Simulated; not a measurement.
# Sn2Ti2Pt2, a composed functional +U: a self-consistent calculation at fixed positions

Program: an electronic-structure code (development build), plane waves with its own PAW datasets. The cell is strained, with displaced atoms. It was generated, and needn't be a real material.

## Input

Lengths are in Å, energies in eV and positions fractional. Keys for the starting density, mixing and convergence are left out.

```yaml
crystal:
  lattice:
    - [-5.884422, 2.916795, 3.047307]
    - [3.044863, 0.083333, 3.169278]
    - [3.087583, 3.166926, 0.040613]
  atoms:
    - { symbol: Sn, position: [0.25066, 0.751604, 0.767445] }
    - { symbol: Sn, position: [0.736132, 0.203963, 0.24974] }
    - { symbol: Ti, position: [0.993086, 0.998688, 0.017294] }
    - { symbol: Ti, position: [0.505518, 0.542327, 0.446003] }
    - { symbol: Pt, position: [0.122248, 0.343282, 0.420708] }
    - { symbol: Pt, position: [0.631658, 0.866793, 0.887227] }
kpoints:
  mp_grid: { grid: [3, 5, 5], shift: [0.0, 0.5, 0.0] }
magnetization:
  spin_polarized: false
scf:
  occupations: { method: fermi_dirac }
  lower_state_search: "off"
hamiltonian:
  pseudopotentials: { kind: paw }
  xc: { exchange: rpw86, correlation: pbe }
  hubbard:
    projectors: all-electron-ortho-atomic
    sites: [{ species: Ti, l: d, u_eff: 3.16 }]
basis:
  ecutwfc: 420
```

## Result

- Free energy: -42387.8469 eV per cell, -7064.6411 eV per atom (its zero depends on the PAW datasets)
- Energy extrapolated to zero smearing: -42387.8430 eV per cell
- Valence electrons: 88
- k-points at the start of the run: 38
- Spin: not polarised

Electrons near each atom are the smooth valence density's integral over a sphere (radii in Å: Sn 1.40, Ti 1.40, Pt 1.40). The spheres may overlap, only waves up to 11 Å⁻¹ are summed, and the values aren't ionic charges.

| Atom | Electrons |
|---|---|
| Sn 1 | 12.58 |
| Sn 2 | 12.63 |
| Ti 3 | 10.91 |
| Ti 4 | 10.93 |
| Pt 5 | 17.29 |
| Pt 6 | 17.42 |

Eigenvalues of the Hubbard occupation matrices (for one spin):

- Ti 3 3d: 0.15 0.21 0.30 0.33 0.40
- Ti 4 3d: 0.19 0.21 0.31 0.33 0.36

Long-wave Fourier components of the smooth valence density, as the integral over the cell of the density times exp(-iG·r), in electrons:

| h k l | d, Å | Re | Im |
|---|---|---|---|
| 1 0 0 | 6.896 | -0.43 | 1.44 |
| 0 1 0 | 3.762 | 4.66 | 1.52 |
| 0 0 1 | 3.760 | -0.02 | -1.57 |
| 1 -1 -1 | 3.721 | -1.94 | 1.20 |
| 0 1 1 | 3.643 | -0.52 | 23.5 |
| 1 0 -1 | 3.579 | -7.16 | 20.9 |
| 1 -1 0 | 3.510 | 1.14 | 28.5 |
| 2 0 0 | 3.448 | -2.76 | -25.7 |
| 1 1 0 | 3.128 | 8.66 | -1.38 |
| 1 0 1 | 3.080 | 9.28 | 5.86 |
| 2 -1 -1 | 3.000 | 8.90 | -0.41 |
| 1 1 1 | 2.880 | 3.88 | -0.21 |
| 2 0 -1 | 2.801 | -1.68 | 6.11 |
| 2 -1 0 | 2.734 | -0.64 | -1.02 |

This state isn't known to be the ground state.
